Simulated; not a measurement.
# S4Pb4, LDA: a self-consistent calculation at fixed positions

Program: an electronic-structure code (development build), plane waves with its own PAW datasets. The cell is a known structure type with other elements put in, at an estimated volume. It was generated, and needn't be a real material.

## Input

Lengths are in Å, energies in eV and positions fractional. Keys for the starting density, mixing and convergence are left out.

```yaml
crystal:
  lattice:
    - [11.710688, 0.0, 0.0]
    - [0.0, 4.240949, 0.0]
    - [0.0, 0.0, 4.514232]
  atoms:
    - { symbol: S, position: [0.118, 0.25, 0.103] }
    - { symbol: S, position: [0.382, 0.75, 0.603] }
    - { symbol: S, position: [0.618, 0.25, 0.397] }
    - { symbol: S, position: [0.882, 0.75, 0.897] }
    - { symbol: Pb, position: [0.855, 0.25, 0.479] }
    - { symbol: Pb, position: [0.645, 0.75, 0.979] }
    - { symbol: Pb, position: [0.355, 0.25, 0.021] }
    - { symbol: Pb, position: [0.145, 0.75, 0.521] }
kpoints:
  mp_grid: { grid: [2, 4, 4], shift: [0.5, 0.0, 0.0] }
magnetization:
  spin_polarized: false
scf:
  occupations: { method: gaussian, width: 0.0139 }
  lower_state_search: "off"
hamiltonian:
  pseudopotentials: { kind: paw }
  xc: lda
basis:
  ecutwfc: 420
```

## Result

- Free energy: -49890.4680 eV per cell, -6236.3085 eV per atom (its zero depends on the PAW datasets)
- Energy extrapolated to zero smearing: -49890.4680 eV per cell
- Valence electrons: 80
- k-points at the start of the run: 9
- Spin: not polarised

Electrons near each atom are the smooth valence density's integral over a sphere (radii in Å: S 1.32, Pb 1.40). The spheres may overlap, only waves up to 11 Å⁻¹ are summed, and the values aren't ionic charges.

| Atom | Electrons |
|---|---|
| S 1 | 5.14 |
| S 2 | 5.14 |
| S 3 | 5.14 |
| S 4 | 5.14 |
| Pb 5 | 11.88 |
| Pb 6 | 11.88 |
| Pb 7 | 11.88 |
| Pb 8 | 11.88 |

Long-wave Fourier components of the smooth valence density, as its integral over the cell times exp(-iG·r), in electrons:

| h k l | d, Å | Re | Im |
|---|---|---|---|
| 2 0 0 | 5.855 | -9.63 | 0.00 |
| 1 0 1 | 4.212 | -14.3 | 0.00 |
| 1 0 -1 | 4.212 | -14.3 | 0.00 |
| 2 0 1 | 3.575 | -3.69 | 0.00 |
| 2 0 -1 | 3.575 | 3.69 | 0.00 |
| 2 1 0 | 3.435 | 19.9 | 0.00 |
| 2 -1 0 | 3.435 | -19.9 | 0.00 |
| 0 1 1 | 3.091 | -10.9 | 0.00 |
| 0 1 -1 | 3.091 | 10.9 | 0.00 |
| 1 1 1 | 2.989 | -28.8 | 0.00 |
| 1 1 -1 | 2.989 | -28.8 | 0.00 |
| 1 -1 1 | 2.989 | 28.8 | 0.00 |
| 1 -1 -1 | 2.989 | 28.8 | 0.00 |
| 3 0 1 | 2.953 | 21.7 | 0.00 |

This state isn't known to be the ground state.
